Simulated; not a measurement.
# La3Br3P, r2SCAN with spin-orbit coupling: a self-consistent calculation at fixed positions

Program: an electronic-structure code (development build), plane waves with its own PAW datasets. The cell is a known structure type with other elements put in, then strained and with its atoms displaced. It was generated, and needn't be a real material.

## Input

Lengths are in Å, energies in eV and positions fractional. Keys for the starting density, mixing and convergence are left out.

```yaml
crystal:
  lattice:
    - [5.928754, -0.102781, -0.018847]
    - [-0.102781, 6.039479, -0.006619]
    - [-0.018847, -0.006619, 5.92528]
  atoms:
    - { symbol: La, position: [0.501218, 0.477929, 0.959565] }
    - { symbol: La, position: [0.012772, 0.50231, 0.484659] }
    - { symbol: La, position: [0.499041, 0.022382, 0.511043] }
    - { symbol: Br, position: [0.489096, 0.05242, 0.042158] }
    - { symbol: Br, position: [0.979238, 0.534834, 0.006739] }
    - { symbol: Br, position: [0.973651, 0.993697, 0.516528] }
    - { symbol: P, position: [0.484644, 0.515093, 0.474353] }
kpoints:
  mp_grid: { grid: [3, 3, 3], shift: [0.0, 0.0, 0.5] }
magnetization:
  noncollinear: true
  spin_orbit: true
scf:
  occupations: { method: fermi_dirac }
hamiltonian:
  pseudopotentials: { kind: paw_fr }
  xc: r2scan
basis:
  ecutwfc: 500
```

## Result

- Free energy: -27890.9504 eV per cell, -3984.4215 eV per atom (its zero depends on the PAW datasets)
- Energy extrapolated to zero smearing: -27890.8717 eV per cell
- Valence electrons: 59
- k-points at the start of the run: 14
- Spin: spinor wavefunctions, with every site's spin moment under 0.01 μB

Electrons near each atom are the smooth valence density's integral over a sphere (radii in Å: La 1.40, Br 1.40, P 1.39). The spheres may overlap, only waves up to 11 Å⁻¹ are summed, and the values aren't ionic charges.

| Atom | Electrons |
|---|---|
| La 1 | 8.32 |
| La 2 | 8.26 |
| La 3 | 8.27 |
| Br 4 | 6.31 |
| Br 5 | 6.24 |
| Br 6 | 6.23 |
| P 7 | 4.60 |

Long-wave Fourier components of the smooth valence density, as its integral over the cell times exp(-iG·r), in electrons:

| h k l | d, Å | Re | Im |
|---|---|---|---|
| 0 1 0 | 6.037 | -6.94 | -2.21 |
| 1 0 0 | 5.926 | -6.84 | 0.25 |
| 0 0 1 | 5.925 | -7.03 | 0.06 |
| 1 -1 0 | 4.303 | -7.04 | -3.65 |
| 0 1 -1 | 4.234 | -7.52 | -0.48 |
| 0 1 1 | 4.224 | -7.43 | -1.47 |
| 1 0 -1 | 4.204 | -6.80 | 1.10 |
| 1 0 1 | 4.177 | -7.24 | -0.21 |
| 1 1 0 | 4.158 | -7.19 | 4.76 |
| 1 -1 -1 | 3.487 | 2.23 | -6.32 |
| 1 -1 1 | 3.477 | 1.98 | -1.47 |
| 1 1 -1 | 3.413 | 1.71 | -2.45 |
| 1 1 1 | 3.394 | 1.73 | 2.36 |
| 0 2 0 | 3.018 | 21.5 | -3.21 |

This state isn't known to be the ground state.
